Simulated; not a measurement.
# Ba2In4Ir2, PBE: a self-consistent calculation at fixed positions

Program: an electronic-structure code (development build), plane waves with its own PAW datasets. The cell is strained, with displaced atoms. It was generated, and needn't be a real material.

## Input

Lengths are in Å, energies in eV and positions fractional. Keys for the starting density, mixing and convergence are left out.

```yaml
crystal:
  lattice:
    - [4.392909, -0.01137, 0.003387]
    - [2.21122, -5.657823, -0.000759]
    - [-0.006159, -0.003434, -7.906017]
  atoms:
    - { symbol: Ba, position: [0.057343, 0.900852, 0.752323] }
    - { symbol: Ba, position: [0.951917, 0.095952, 0.251353] }
    - { symbol: In, position: [0.321061, 0.330009, 0.947394] }
    - { symbol: In, position: [0.65873, 0.672992, 0.442916] }
    - { symbol: In, position: [0.65486, 0.679829, 0.057325] }
    - { symbol: In, position: [0.32863, 0.317922, 0.556407] }
    - { symbol: Ir, position: [0.796312, 0.442504, 0.755827] }
    - { symbol: Ir, position: [0.237297, 0.552942, 0.253295] }
kpoints:
  mp_grid: { grid: [5, 3, 3], shift: [0.5, 0.5, 0.5] }
magnetization:
  spin_polarized: false
scf:
  occupations: { method: cold, width: 0.037 }
  lower_state_search: "off"
hamiltonian:
  pseudopotentials: { kind: paw }
  xc: pbe
basis:
  ecutwfc: 420
```

## Result

- Free energy: -58163.6549 eV per cell, -7270.4569 eV per atom (its zero depends on the PAW datasets)
- Energy extrapolated to zero smearing: -58163.6538 eV per cell
- Valence electrons: 106
- k-points at the start of the run: 23
- Spin: not polarised

Electrons near each atom are the smooth valence density's integral over a sphere (radii in Å: Ba 1.40, In 1.40, Ir 1.40). The spheres may overlap, only waves up to 11 Å⁻¹ are summed, and the values aren't ionic charges.

| Atom | Electrons |
|---|---|
| Ba 1 | 7.45 |
| Ba 2 | 7.45 |
| In 3 | 11.63 |
| In 4 | 11.61 |
| In 5 | 11.61 |
| In 6 | 11.60 |
| Ir 7 | 16.03 |
| Ir 8 | 16.04 |

Long-wave Fourier components of the smooth valence density, as its integral over the cell times exp(-iG·r), in electrons:

| h k l | d, Å | Re | Im |
|---|---|---|---|
| 0 0 1 | 7.906 | 0.39 | -0.39 |
| 0 1 0 | 5.652 | -35.3 | -0.24 |
| 0 1 1 | 4.600 | 14.1 | 0.44 |
| 0 1 -1 | 4.596 | -15.1 | 0.03 |
| 1 1 0 | 4.102 | -6.38 | -1.74 |
| 1 0 0 | 4.087 | -4.29 | -1.88 |
| 0 0 2 | 3.953 | -6.96 | 1.31 |
| 1 1 -1 | 3.643 | -10.5 | 2.16 |
| 1 1 1 | 3.639 | 10.5 | -2.89 |
| 1 0 -1 | 3.634 | 9.95 | -2.85 |
| 1 0 1 | 3.628 | -9.36 | 3.39 |
| 0 1 2 | 3.241 | 2.63 | -1.50 |
| 0 1 -2 | 3.238 | 3.07 | 1.36 |
| 1 2 0 | 2.867 | 23.3 | 2.26 |

This state isn't known to be the ground state.
